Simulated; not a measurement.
# ZrCoSb2, a composed functional: a self-consistent calculation at fixed positions

Program: an electronic-structure code (development build), plane waves with its own PAW datasets. The cell is a known structure type with other elements put in, then strained and with its atoms displaced. It was generated, and needn't be a real material.

## Input

Lengths are in Å, energies in eV and positions fractional. Keys for the starting density, mixing and convergence are left out.

```yaml
crystal:
  lattice:
    - [4.109428, 7.3e-05, 0.001005]
    - [-2.054651, 3.55163, -0.00195]
    - [0.001274, -0.00212, 5.219925]
  atoms:
    - { symbol: Zr, position: [0.995346, 0.004227, 0.998462] }
    - { symbol: Co, position: [0.000339, 0.060646, 0.526979] }
    - { symbol: Sb, position: [0.304686, 0.712605, 0.298323] }
    - { symbol: Sb, position: [0.701336, 0.381035, 0.714415] }
kpoints:
  mp_grid: { grid: [5, 5, 4], shift: [0.0, 0.5, 0.5] }
magnetization:
  spin_polarized: false
scf:
  occupations: { method: fermi_dirac }
  lower_state_search: "off"
hamiltonian:
  pseudopotentials: { kind: paw }
  xc: { exchange: b88, correlation: pbe }
basis:
  ecutwfc: 420
```

## Result

- Free energy: -22342.5122 eV per cell, -5585.6281 eV per atom (its zero depends on the PAW datasets)
- Energy extrapolated to zero smearing: -22342.4631 eV per cell
- Valence electrons: 59
- k-points at the start of the run: 50
- Spin: not polarised

Electrons near each atom are the smooth valence density's integral over a sphere (radii in Å: Zr 1.40, Co 1.39, Sb 1.40). The spheres may overlap, only waves up to 11 Å⁻¹ are summed, and the values aren't ionic charges.

| Atom | Electrons |
|---|---|
| Zr 1 | 10.37 |
| Co 2 | 17.18 |
| Sb 3 | 13.38 |
| Sb 4 | 13.48 |

Long-wave Fourier components of the smooth valence density, as its integral over the cell times exp(-iG·r), in electrons:

| h k l | d, Å | Re | Im |
|---|---|---|---|
| 0 0 1 | 5.220 | -12.2 | 2.94 |
| 1 0 0 | 3.557 | 14.4 | 0.31 |
| 1 -1 0 | 3.557 | 7.05 | 1.85 |
| 0 1 0 | 3.552 | 10.1 | -2.32 |
| 1 -1 1 | 2.941 | 8.71 | 1.42 |
| 1 0 1 | 2.939 | -21.1 | 3.25 |
| 1 0 -1 | 2.939 | 10.9 | -1.64 |
| 1 -1 -1 | 2.938 | -14.2 | -9.37 |
| 0 1 -1 | 2.938 | -18.4 | 5.53 |
| 0 1 1 | 2.935 | 11.0 | 0.97 |
| 0 0 2 | 2.610 | 2.26 | -2.72 |
| 1 -1 2 | 2.105 | 15.7 | 1.16 |
| 1 0 2 | 2.104 | 22.1 | -4.10 |
| 1 0 -2 | 2.104 | 10.4 | 3.19 |

This state isn't known to be the ground state.
